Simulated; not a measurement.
# Gd2H4, r2SCAN: a self-consistent calculation at fixed positions

Program: an electronic-structure code (development build), plane waves with its own PAW datasets. The cell is strained, with displaced atoms. It was generated, and needn't be a real material.

## Input

Lengths are in Å, energies in eV and positions fractional. Keys for the starting density, mixing and convergence are left out.

```yaml
crystal:
  lattice:
    - [-2.462195, 5.283312, 2.569656]
    - [2.628598, 0.029682, 2.676696]
    - [2.588189, 2.669607, 0.070091]
  atoms:
    - { symbol: Gd, position: [0.010352, 0.980684, 0.984291] }
    - { symbol: Gd, position: [0.49374, 0.499919, 0.019812] }
    - { symbol: H, position: [0.133131, 0.40011, 0.249843] }
    - { symbol: H, position: [0.641, 0.848901, 0.274124] }
    - { symbol: H, position: [0.366242, 0.151566, 0.739687] }
    - { symbol: H, position: [0.878497, 0.600927, 0.769106] }
kpoints:
  mp_grid: { grid: [3, 6, 6], shift: [0.5, 0.0, 0.0] }
magnetization:
  spin_polarized: false
scf:
  occupations: { method: cold, width: 0.0912 }
hamiltonian:
  pseudopotentials: { kind: paw }
  xc: r2scan
basis:
  ecutwfc: 500
```

## Result

- Free energy: -18744.1413 eV per cell, -3124.0235 eV per atom (its zero depends on the PAW datasets)
- Energy extrapolated to zero smearing: -18744.1480 eV per cell
- Valence electrons: 40
- k-points at the start of the run: 56
- Spin: not polarised

Electrons near each atom are the smooth valence density's integral over a sphere (radii in Å: Gd 1.40, H 0.66). The spheres may overlap, only waves up to 11 Å⁻¹ are summed, and the values aren't ionic charges.

| Atom | Electrons |
|---|---|
| Gd 1 | 15.92 |
| Gd 2 | 15.89 |
| H 3 | 0.73 |
| H 4 | 0.71 |
| H 5 | 0.73 |
| H 6 | 0.71 |

Long-wave Fourier components of the smooth valence density, as the integral over the cell of the density times exp(-iG·r), in electrons:

| h k l | d, Å | Re | Im |
|---|---|---|---|
| 1 0 0 | 5.907 | 0.07 | -1.63 |
| 0 1 0 | 3.182 | -0.50 | 1.35 |
| 1 0 1 | 3.175 | 0.31 | 1.35 |
| 0 1 1 | 3.163 | 0.01 | 3.80 |
| 1 1 1 | 3.084 | 21.7 | 0.73 |
| 1 -1 0 | 3.038 | 21.3 | -1.55 |
| 0 0 1 | 2.974 | 20.7 | -0.27 |
| 2 0 0 | 2.954 | 20.4 | -0.53 |
| 2 0 1 | 2.648 | 16.0 | -0.40 |
| 1 1 0 | 2.613 | 15.7 | 1.00 |
| 1 -1 -1 | 2.564 | 14.9 | -1.16 |
| 2 1 1 | 2.442 | -0.02 | 1.10 |
| 2 -1 0 | 2.389 | -0.60 | -2.75 |
| 1 0 -1 | 2.329 | 0.08 | -2.65 |

This state isn't known to be the ground state. Spin polarisation was switched off, and a magnetic state may lie much lower.
